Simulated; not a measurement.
# Al2H2O8, r2SCAN: a self-consistent calculation at fixed positions

Program: an electronic-structure code (development build), plane waves with its own PAW datasets. The cell is a known structure type with other elements put in, at an estimated volume. It was generated, and needn't be a real material.

## Input

Lengths are in Å, energies in eV and positions fractional. Keys for the starting density, mixing and convergence are left out.

```yaml
crystal:
  lattice:
    - [4.258233, 2.67871, 0.0]
    - [4.258233, -2.67871, 0.0]
    - [0.170395, 0.0, -4.260929]
  atoms:
    - { symbol: Al, position: [0.259, 0.259, 0.5142] }
    - { symbol: Al, position: [0.741, 0.741, 0.4858] }
    - { symbol: H, position: [0.7716, 0.2284, 0.0] }
    - { symbol: H, position: [0.2284, 0.7716, 0.0] }
    - { symbol: O, position: [0.3953, 0.9055, 0.6988] }
    - { symbol: O, position: [0.0945, 0.6047, 0.3012] }
    - { symbol: O, position: [0.6047, 0.0945, 0.3012] }
    - { symbol: O, position: [0.9055, 0.3953, 0.6988] }
    - { symbol: O, position: [0.1141, 0.1141, 0.2209] }
    - { symbol: O, position: [0.8859, 0.8859, 0.7791] }
    - { symbol: O, position: [0.4023, 0.4023, 0.8025] }
    - { symbol: O, position: [0.5977, 0.5977, 0.1975] }
kpoints:
  mp_grid: { grid: [4, 4, 4], shift: [0.5, 0.5, 0.0] }
magnetization:
  spin_polarized: false
scf:
  occupations: { method: fermi_dirac }
  lower_state_search: "off"
hamiltonian:
  pseudopotentials: { kind: paw }
  xc: r2scan
basis:
  ecutwfc: 500
```

## Result

- Free energy: -5640.5241 eV per cell, -470.0437 eV per atom (its zero depends on the PAW datasets)
- Energy extrapolated to zero smearing: -5640.3249 eV per cell
- Valence electrons: 56
- k-points at the start of the run: 22
- Spin: not polarised

Electrons near each atom are the smooth valence density's integral over a sphere (radii in Å: Al 1.40, H 0.66, O 0.95). The spheres may overlap, only waves up to 11 Å⁻¹ are summed, and the values aren't ionic charges.

| Atom | Electrons |
|---|---|
| Al 1 | 5.55 |
| Al 2 | 5.55 |
| H 3 | 0.31 |
| H 4 | 0.31 |
| O 5 | 5.62 |
| O 6 | 5.62 |
| O 7 | 5.62 |
| O 8 | 5.62 |
| O 9 | 5.40 |
| O 10 | 5.40 |
| O 11 | 5.42 |
| O 12 | 5.42 |

Long-wave Fourier components of the smooth valence density, as its integral over the cell times exp(-iG·r), in electrons:

| h k l | d, Å | Re | Im |
|---|---|---|---|
| 0 1 0 | 4.534 | -0.27 | 0.00 |
| 1 0 0 | 4.534 | -0.27 | 0.00 |
| 0 0 1 | 4.261 | -2.57 | 0.00 |
| 1 1 0 | 4.255 | -2.85 | 0.00 |
| 0 1 1 | 3.138 | -1.40 | 0.00 |
| 1 0 1 | 3.138 | -1.40 | 0.00 |
| 1 1 1 | 3.073 | 4.66 | 0.00 |
| 0 1 -1 | 3.072 | -0.73 | 0.00 |
| 1 0 -1 | 3.072 | -0.73 | 0.00 |
| 1 1 -1 | 2.952 | 4.99 | 0.00 |
| 1 -1 0 | 2.679 | -0.15 | 0.00 |
| 1 2 0 | 2.507 | -2.44 | 0.00 |
| 2 1 0 | 2.507 | -2.44 | 0.00 |
| 1 -1 1 | 2.268 | 7.27 | 0.00 |

This state isn't known to be the ground state.
